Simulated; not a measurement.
# AuBr6Cs2, PBE: a self-consistent calculation at fixed positions

Program: an electronic-structure code (development build), plane waves with its own PAW datasets. The cell is a known structure type with other elements put in, then strained and with its atoms displaced. It was generated, and needn't be a real material.

## Input

Lengths are in Å, energies in eV and positions fractional. Keys for the starting density, mixing and convergence are left out.

```yaml
crystal:
  lattice:
    - [-0.043664, 5.233325, 5.263381]
    - [5.309347, -0.017852, 5.237569]
    - [5.338762, 5.236929, -0.047267]
  atoms:
    - { symbol: Au, position: [0.037462, 0.001645, 0.995394] }
    - { symbol: Br, position: [0.743878, 0.279414, 0.227716] }
    - { symbol: Br, position: [0.259935, 0.689227, 0.252193] }
    - { symbol: Br, position: [0.235986, 0.746563, 0.779375] }
    - { symbol: Br, position: [0.768275, 0.255902, 0.758343] }
    - { symbol: Br, position: [0.198726, 0.219783, 0.763927] }
    - { symbol: Br, position: [0.781019, 0.795299, 0.177232] }
    - { symbol: Cs, position: [0.238547, 0.281725, 0.223268] }
    - { symbol: Cs, position: [0.750342, 0.768552, 0.733611] }
kpoints:
  mp_grid: { grid: [3, 3, 3], shift: [0.0, 0.5, 0.5] }
magnetization:
  spin_polarized: false
scf:
  occupations: { method: fermi_dirac }
  lower_state_search: "off"
hamiltonian:
  pseudopotentials: { kind: paw }
  xc: pbe
basis:
  ecutwfc: 420
```

## Result

- Free energy: -41194.8716 eV per cell, -4577.2080 eV per atom (its zero depends on the PAW datasets)
- Energy extrapolated to zero smearing: -41194.8175 eV per cell
- Valence electrons: 79
- k-points at the start of the run: 14
- Spin: not polarised

Electrons near each atom are the smooth valence density's integral over a sphere (radii in Å: Au 1.40, Br 1.40, Cs 1.40). The spheres may overlap, only waves up to 11 Å⁻¹ are summed, and the values aren't ionic charges.

| Atom | Electrons |
|---|---|
| Au 1 | 18.29 |
| Br 2 | 6.00 |
| Br 3 | 6.06 |
| Br 4 | 6.07 |
| Br 5 | 6.02 |
| Br 6 | 6.76 |
| Br 7 | 6.12 |
| Cs 8 | 6.71 |
| Cs 9 | 6.69 |

Long-wave Fourier components of the smooth valence density, as its integral over the cell times exp(-iG·r), in electrons:

| h k l | d, Å | Re | Im |
|---|---|---|---|
| 0 0 1 | 6.136 | 22.1 | 0.99 |
| 1 0 0 | 6.130 | 20.1 | -3.58 |
| 0 1 0 | 6.091 | 15.2 | -0.51 |
| 1 1 1 | 6.064 | 21.5 | -2.85 |
| 0 1 1 | 5.346 | 13.9 | 4.56 |
| 1 1 0 | 5.274 | 14.8 | -1.87 |
| 1 0 1 | 5.244 | 13.8 | -1.02 |
| 1 0 -1 | 3.780 | 15.0 | -4.72 |
| 1 -1 0 | 3.749 | 14.0 | 0.34 |
| 1 1 2 | 3.738 | 13.7 | 2.00 |
| 1 2 1 | 3.729 | 13.6 | -2.87 |
| 0 1 -1 | 3.726 | 14.9 | -3.50 |
| 2 1 1 | 3.711 | 14.1 | -6.86 |
| 1 -1 -1 | 3.227 | 11.6 | -3.11 |

This state isn't known to be the ground state.
